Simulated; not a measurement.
# Ta4O11NK4, PBE: a self-consistent calculation at fixed positions

Program: an electronic-structure code (development build), plane waves with its own PAW datasets. The cell is a crystal's, with a point defect. It was generated, and needn't be a real material.

## Input

Lengths are in Å, energies in eV and positions fractional. Keys for the starting density, mixing and convergence are left out.

```yaml
crystal:
  lattice:
    - [3.97243223, 3.97243223, 0.0]
    - [-3.97243223, 3.97243223, 0.0]
    - [0.0, 0.0, 7.94486445]
  atoms:
    - { symbol: Ta, position: [0.0, 0.0, 0.0] }
    - { symbol: Ta, position: [0.0, 0.0, 0.5] }
    - { symbol: Ta, position: [0.5, 0.5, 0.013760778] }
    - { symbol: Ta, position: [0.5, 0.5, 0.486239222] }
    - { symbol: O, position: [0.25, 0.75, 0.0] }
    - { symbol: O, position: [0.25, 0.75, 0.5] }
    - { symbol: O, position: [0.75, 0.25, 0.0] }
    - { symbol: O, position: [0.75, 0.25, 0.5] }
    - { symbol: O, position: [0.25, 0.25, 0.0] }
    - { symbol: O, position: [0.25, 0.25, 0.5] }
    - { symbol: O, position: [0.75, 0.75, 0.0] }
    - { symbol: O, position: [0.75, 0.75, 0.5] }
    - { symbol: O, position: [0.0, 0.0, 0.25] }
    - { symbol: O, position: [0.0, 0.0, 0.75] }
    - { symbol: O, position: [0.5, 0.5, 0.25] }
    - { symbol: "N", position: [0.5, 0.5, 0.75], spin: 1.0 }
    - { symbol: K, position: [0.5, 0.0, 0.25] }
    - { symbol: K, position: [0.5, 0.0, 0.75] }
    - { symbol: K, position: [0.0, 0.5, 0.25] }
    - { symbol: K, position: [0.0, 0.5, 0.75] }
kpoints:
  mp_grid: { grid: [3, 3, 3], shift: [0.0, 0.0, 0.5] }
magnetization:
  spin_polarized: true
scf:
  occupations: { method: fermi_dirac, width: 0.0475 }
hamiltonian:
  pseudopotentials: { kind: paw }
  xc: pbe
basis:
  ecutwfc: 420
```

## Result

- Free energy: -52525.8700 eV per cell, -2626.2935 eV per atom (its zero depends on the PAW datasets)
- Energy extrapolated to zero smearing: -52525.8590 eV per cell
- Valence electrons: 159
- k-points at the start of the run: 14 (the crystal's symmetry wasn't imposed)
- Spin: collinear
- Total spin moment of the cell: about 1.0 μB

Electrons near each atom are the smooth valence density's integral over a sphere (radii in Å: Ta 1.40, O 0.95, N 1.02, K 1.40). The spheres may overlap, only waves up to 11 Å⁻¹ are summed, and the values aren't ionic charges. The spin moments are the program's own, from other spheres that don't overlap.

| Atom | Electrons | Spin moment, μB |
|---|---|---|
| Ta 1 | 11.89 | 0.00 |
| Ta 2 | 11.89 | 0.00 |
| Ta 3 | 12.00 | -0.01 |
| Ta 4 | 12.00 | -0.01 |
| O 5 | 5.79 | 0.01 |
| O 6 | 5.79 | 0.01 |
| O 7 | 5.79 | 0.01 |
| O 8 | 5.79 | 0.01 |
| O 9 | 5.79 | 0.04 |
| O 10 | 5.79 | 0.04 |
| O 11 | 5.79 | 0.04 |
| O 12 | 5.79 | 0.04 |
| O 13 | 5.80 | 0.01 |
| O 14 | 5.79 | 0.01 |
| O 15 | 5.92 | -0.01 |
| N 16 | 4.77 | 0.62 |
| K 17 | 7.96 | 0.00 |
| K 18 | 7.95 | 0.01 |
| K 19 | 7.96 | 0.00 |
| K 20 | 7.95 | 0.01 |

Long-wave Fourier components of the smooth valence density, as its integral over the cell times exp(-iG·r), in electrons:

| h k l | d, Å | Re | Im |
|---|---|---|---|
| 0 0 1 | 7.945 | 0.00 | -2.89 |
| 0 1 0 | 5.618 | 1.02 | 0.00 |
| 1 0 0 | 5.618 | 1.02 | 0.00 |
| 0 1 1 | 4.587 | 0.00 | 2.54 |
| 0 1 -1 | 4.587 | 0.00 | -2.54 |
| 1 0 1 | 4.587 | 0.00 | 2.54 |
| 1 0 -1 | 4.587 | 0.00 | -2.54 |
| 1 1 0 | 3.972 | 27.8 | 0.00 |
| 1 -1 0 | 3.972 | 27.7 | 0.00 |
| 0 0 2 | 3.972 | 29.6 | 0.00 |
| 1 1 1 | 3.553 | 0.00 | -2.33 |
| 1 1 -1 | 3.553 | 0.00 | 2.33 |
| 1 -1 1 | 3.553 | 0.00 | -2.40 |
| 1 -1 -1 | 3.553 | 0.00 | 2.40 |

This state isn't known to be the ground state.
